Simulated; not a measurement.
# Rb2CaCrF6, PBEsol: a self-consistent calculation at fixed positions

Program: an electronic-structure code (development build), plane waves with its own PAW datasets. The cell is a known structure type with other elements put in, then strained and with its atoms displaced. It was generated, and needn't be a real material.

## Input

Lengths are in Å, energies in eV and positions fractional. Keys for the starting density, mixing and convergence are left out.

```yaml
crystal:
  lattice:
    - [-0.129402, 4.07824, 4.253958]
    - [4.161793, -0.078699, 4.203254]
    - [4.276393, 4.142135, -0.193298]
  atoms:
    - { symbol: Rb, position: [0.256799, 0.26349, 0.231274] }
    - { symbol: Rb, position: [0.721266, 0.764974, 0.736674] }
    - { symbol: Ca, position: [0.501811, 0.498529, 0.510047] }
    - { symbol: Cr, position: [0.990527, 0.987761, 0.009135] }
    - { symbol: F, position: [0.788441, 0.239644, 0.223685] }
    - { symbol: F, position: [0.212573, 0.771442, 0.257209] }
    - { symbol: F, position: [0.246393, 0.757163, 0.775661] }
    - { symbol: F, position: [0.776724, 0.236121, 0.749194] }
    - { symbol: F, position: [0.289399, 0.210699, 0.756305] }
    - { symbol: F, position: [0.818431, 0.781903, 0.178048] }
kpoints:
  mp_grid: { grid: [4, 4, 4], shift: [0.5, 0.0, 0.0] }
magnetization:
  spin_polarized: true
  magnetic_field: 367.35
scf:
  occupations: { method: fermi_dirac }
hamiltonian:
  pseudopotentials: { kind: paw }
  xc: pbesol
basis:
  ecutwfc: 420
```

## Result

- Free energy: -16390.1003 eV per cell, -1639.0100 eV per atom (its zero depends on the PAW datasets)
- Energy extrapolated to zero smearing: -16390.0543 eV per cell
- Valence electrons: 84
- k-points at the start of the run: 32
- Spin: collinear
- Total spin moment of the cell: about 3.9 μB

Electrons near each atom are the smooth valence density's integral over a sphere (radii in Å: Rb 1.40, Ca 1.40, Cr 1.40, F 0.96). The spheres may overlap, only waves up to 11 Å⁻¹ are summed, and the values aren't ionic charges. The spin moments are the program's own, from other spheres that don't overlap.

| Atom | Electrons | Spin moment, μB |
|---|---|---|
| Rb 1 | 7.47 | 0.01 |
| Rb 2 | 7.49 | 0.00 |
| Ca 3 | 8.70 | 0.02 |
| Cr 4 | 14.78 | 2.49 |
| F 5 | 6.71 | 0.03 |
| F 6 | 6.73 | 0.02 |
| F 7 | 6.73 | 0.03 |
| F 8 | 6.74 | 0.03 |
| F 9 | 6.70 | 0.00 |
| F 10 | 6.86 | 0.05 |

Long-wave Fourier components of the smooth valence density, as its integral over the cell times exp(-iG·r), in electrons:

| h k l | d, Å | Re | Im |
|---|---|---|---|
| 0 0 1 | 5.047 | 9.20 | 0.56 |
| 1 0 0 | 4.947 | 8.04 | 0.13 |
| 0 1 0 | 4.877 | 9.12 | 0.79 |
| 1 1 1 | 4.756 | 7.99 | 1.19 |
| 1 1 0 | 4.318 | 20.2 | 4.36 |
| 0 1 1 | 4.279 | 18.9 | 1.87 |
| 1 0 1 | 4.148 | 19.1 | -5.60 |
| 1 0 -1 | 3.129 | 15.2 | 8.50 |
| 0 1 -1 | 3.043 | 13.7 | 2.03 |
| 1 -1 0 | 2.986 | 12.1 | -2.18 |
| 1 1 2 | 2.971 | 12.1 | 3.36 |
| 1 2 1 | 2.957 | 12.6 | 2.55 |
| 2 1 1 | 2.942 | 13.1 | 4.24 |
| 1 1 -1 | 2.658 | -0.91 | 3.93 |

This state isn't known to be the ground state.
